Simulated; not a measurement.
# Zn, r2SCAN: a self-consistent calculation at fixed positions

Program: an electronic-structure code (development build), plane waves with its own PAW datasets. The system is an isolated atom, molecule or cluster in a periodic box.

## Input

Lengths are in Å, energies in eV and positions fractional. Keys for the starting density, mixing and convergence are left out.

```yaml
crystal:
  lattice:
    - [11.75851, 0.0, 0.0]
    - [0.0, 11.459095, 0.0]
    - [0.0, 0.0, 9.437436]
  atoms:
    - { symbol: Zn, position: [0.498841, 0.430396, 0.357234] }
kpoints:
  mp_grid: { grid: [1, 1, 1], shift: [0.0, 0.0, 0.0] }
magnetization:
  spin_polarized: false
scf:
  occupations: { method: cold, width: 0.0288 }
  lower_state_search: "off"
hamiltonian:
  pseudopotentials: { kind: paw }
  xc: r2scan
basis:
  ecutwfc: 500
```

## Result

- Free energy: -3324.1996 eV per cell, -3324.1996 eV per atom (its zero depends on the PAW datasets)
- Energy extrapolated to zero smearing: -3324.1996 eV per cell
- Valence electrons: 12
- k-points at the start of the run: 1
- Spin: not polarised

Electrons near each atom are the smooth valence density's integral over a sphere (radii in Å: Zn 1.40). The spheres may overlap, only waves up to 11 Å⁻¹ are summed, and the values aren't ionic charges.

| Atom | Electrons |
|---|---|
| Zn 1 | 10.83 |

Long-wave Fourier components of the smooth valence density, as its integral over the cell times exp(-iG·r), in electrons:

| h k l | d, Å | Re | Im |
|---|---|---|---|
| 1 0 0 | 11.758 | -11.6 | -0.08 |
| 0 1 0 | 11.459 | -10.5 | -4.92 |
| 0 0 1 | 9.437 | -7.15 | -8.96 |
| 1 1 0 | 8.207 | 10.2 | 4.86 |
| 1 -1 0 | 8.207 | 10.3 | -4.71 |
| 1 0 1 | 7.360 | 6.89 | 8.76 |
| 1 0 -1 | 7.360 | 7.02 | -8.66 |
| 0 1 1 | 7.285 | 2.61 | 10.8 |
| 0 1 -1 | 7.285 | 9.98 | -4.94 |
| 1 1 1 | 6.193 | -2.46 | -10.6 |
| 1 1 -1 | 6.193 | -9.75 | 4.74 |
| 1 -1 1 | 6.193 | -9.68 | -4.88 |
| 1 -1 -1 | 6.193 | -2.62 | 10.5 |
| 2 0 0 | 5.879 | 10.7 | 0.16 |

This state isn't known to be the ground state.
